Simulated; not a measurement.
# Cu4S8Tm4, r2SCAN: a self-consistent calculation at fixed positions

Program: an electronic-structure code (development build), plane waves with its own PAW datasets. The cell is disordered. It was generated, and needn't be a real material.

## Input

Lengths are in Å, energies in eV and positions fractional. Keys for the starting density, mixing and convergence are left out.

```yaml
crystal:
  lattice:
    - [7.068496, 1.29407, -0.415475]
    - [-0.010382, 7.095265, -0.004155]
    - [-0.104248, 0.221473, 7.112674]
  atoms:
    - { symbol: Cu, position: [0.27656, 0.570188, 0.980064] }
    - { symbol: Cu, position: [0.190558, 0.403854, 0.638599] }
    - { symbol: Cu, position: [0.484292, 0.900791, 0.100764] }
    - { symbol: Cu, position: [0.074521, 0.740809, 0.422281] }
    - { symbol: S, position: [0.764688, 0.282958, 0.865141] }
    - { symbol: S, position: [0.408835, 0.641558, 0.316841] }
    - { symbol: S, position: [0.555034, 0.674854, 0.619249] }
    - { symbol: S, position: [0.261411, 0.05983, 0.342813] }
    - { symbol: S, position: [0.506431, 0.186971, 0.600559] }
    - { symbol: S, position: [0.641231, 0.916222, 0.403363] }
    - { symbol: S, position: [0.882659, 0.638524, 0.685255] }
    - { symbol: S, position: [0.462773, 0.233565, 0.935569] }
    - { symbol: Tm, position: [0.263705, 0.949922, 0.749589] }
    - { symbol: Tm, position: [0.896357, 0.890749, 0.01511] }
    - { symbol: Tm, position: [0.887929, 0.155969, 0.515238] }
    - { symbol: Tm, position: [0.958959, 0.42699, 0.16907] }
kpoints:
  mp_grid: { grid: [3, 3, 3], shift: [0.5, 0.0, 0.0] }
magnetization:
  spin_polarized: false
scf:
  occupations: { method: fermi_dirac }
  lower_state_search: standard
hamiltonian:
  pseudopotentials: { kind: paw }
  xc: r2scan
basis:
  ecutwfc: 500
```

## Result

- Free energy: -85459.8540 eV per cell, -5341.2409 eV per atom (its zero depends on the PAW datasets)
- Energy extrapolated to zero smearing: -85459.1828 eV per cell
- Valence electrons: 216
- k-points at the start of the run: 14
- Spin: not polarised

Electrons near each atom are the smooth valence density's integral over a sphere (radii in Å: Cu 1.40, S 1.32, Tm 1.40). The spheres may overlap, only waves up to 11 Å⁻¹ are summed, and the values aren't ionic charges.

| Atom | Electrons |
|---|---|
| Cu 1 | 18.25 |
| Cu 2 | 18.22 |
| Cu 3 | 18.43 |
| Cu 4 | 18.27 |
| S 5 | 5.29 |
| S 6 | 5.19 |
| S 7 | 5.25 |
| S 8 | 5.19 |
| S 9 | 5.26 |
| S 10 | 5.29 |
| S 11 | 5.20 |
| S 12 | 5.24 |
| Tm 13 | 20.87 |
| Tm 14 | 20.79 |
| Tm 15 | 20.90 |
| Tm 16 | 20.82 |

Long-wave Fourier components of the smooth valence density, as the integral over the cell of the density times exp(-iG·r), in electrons:

| h k l | d, Å | Re | Im |
|---|---|---|---|
| 0 0 1 | 7.095 | 3.97 | 4.86 |
| 1 0 0 | 7.064 | 34.1 | -28.3 |
| 0 1 0 | 6.975 | 13.4 | 17.2 |
| 1 1 0 | 5.484 | -1.93 | 9.30 |
| 1 0 -1 | 5.199 | -41.0 | 10.3 |
| 0 1 1 | 5.085 | 12.3 | 26.8 |
| 0 1 -1 | 4.870 | -16.1 | 14.2 |
| 1 0 1 | 4.832 | 3.80 | -8.38 |
| 1 -1 0 | 4.567 | -33.9 | 25.4 |
| 1 1 -1 | 4.387 | -9.55 | -4.87 |
| 1 1 1 | 4.292 | -14.0 | 17.0 |
| 1 -1 -1 | 3.980 | -13.0 | -14.4 |
| 1 -1 1 | 3.715 | 6.73 | 21.6 |
| 0 0 2 | 3.547 | 31.7 | -29.1 |

This state isn't known to be the ground state. Spin polarisation was switched off, and a magnetic state may lie much lower.
